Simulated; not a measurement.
# Au8In4Rb2, revPBE: a self-consistent calculation at fixed positions

Program: an electronic-structure code (development build), plane waves with its own PAW datasets. The cell is strained, with displaced atoms. It was generated, and needn't be a real material.

## Input

Lengths are in Å, energies in eV and positions fractional. Keys for the starting density, mixing and convergence are left out.

```yaml
crystal:
  lattice:
    - [-4.492754, 4.636657, 4.240118]
    - [4.447843, -4.587394, 4.139555]
    - [4.313363, 4.408003, -4.187513]
  atoms:
    - { symbol: Au, position: [0.967229, 0.464786, 0.814571] }
    - { symbol: Au, position: [0.495888, 0.70071, 0.510017] }
    - { symbol: Au, position: [0.669709, 0.183987, 0.206601] }
    - { symbol: Au, position: [0.181169, 0.017869, 0.510474] }
    - { symbol: Au, position: [0.519593, 0.325929, 0.495471] }
    - { symbol: Au, position: [0.033726, 0.530305, 0.238508] }
    - { symbol: Au, position: [0.825938, 0.005116, 0.521415] }
    - { symbol: Au, position: [0.305189, 0.807893, 0.792571] }
    - { symbol: In, position: [0.619877, 0.11728, 0.776024] }
    - { symbol: In, position: [0.141344, 0.367116, 0.48912] }
    - { symbol: In, position: [0.351206, 0.869636, 0.211212] }
    - { symbol: In, position: [0.88117, 0.660248, 0.516029] }
    - { symbol: Rb, position: [0.27597, 0.25712, 0.030506] }
    - { symbol: Rb, position: [0.738838, 0.737772, 0.005373] }
kpoints:
  mp_grid: { grid: [3, 3, 3], shift: [0.0, 0.0, 0.0] }
magnetization:
  spin_polarized: false
scf:
  occupations: { method: fermi_dirac }
  lower_state_search: "off"
hamiltonian:
  pseudopotentials: { kind: paw }
  xc: revpbe
basis:
  ecutwfc: 420
```

## Result

- Free energy: -134237.8072 eV per cell, -9588.4148 eV per atom (its zero depends on the PAW datasets)
- Energy extrapolated to zero smearing: -134237.7232 eV per cell
- Valence electrons: 222
- k-points at the start of the run: 14
- Spin: not polarised

Electrons near each atom are the smooth valence density's integral over a sphere (radii in Å: Au 1.40, In 1.40, Rb 1.40). The spheres may overlap, only waves up to 11 Å⁻¹ are summed, and the values aren't ionic charges.

| Atom | Electrons |
|---|---|
| Au 1 | 17.80 |
| Au 2 | 17.92 |
| Au 3 | 17.87 |
| Au 4 | 17.87 |
| Au 5 | 17.86 |
| Au 6 | 17.87 |
| Au 7 | 17.89 |
| Au 8 | 17.89 |
| In 9 | 11.50 |
| In 10 | 11.49 |
| In 11 | 11.46 |
| In 12 | 11.49 |
| Rb 13 | 7.51 |
| Rb 14 | 7.49 |

Long-wave Fourier components of the smooth valence density, as its integral over the cell times exp(-iG·r), in electrons:

| h k l | d, Å | Re | Im |
|---|---|---|---|
| 1 -1 0 | 6.419 | -45.3 | -1.99 |
| 1 0 0 | 6.180 | -0.87 | -2.23 |
| 0 0 1 | 6.166 | -53.8 | 1.58 |
| 0 1 -1 | 6.110 | 2.93 | -4.75 |
| 1 0 -1 | 6.085 | -0.10 | -0.89 |
| 0 1 0 | 6.022 | 2.04 | 0.24 |
| 1 -1 1 | 4.519 | -37.5 | -1.19 |
| 1 -1 -1 | 4.378 | -31.1 | -3.42 |
| 1 1 -1 | 4.189 | -32.1 | -5.03 |
| 2 -1 0 | 3.693 | -13.6 | 2.73 |
| 1 -2 1 | 3.649 | -26.0 | -3.95 |
| 2 -1 -1 | 3.633 | 8.87 | 3.31 |
| 1 -2 0 | 3.592 | 22.4 | 1.28 |
| 1 0 1 | 3.581 | 6.00 | 0.80 |

This state isn't known to be the ground state.
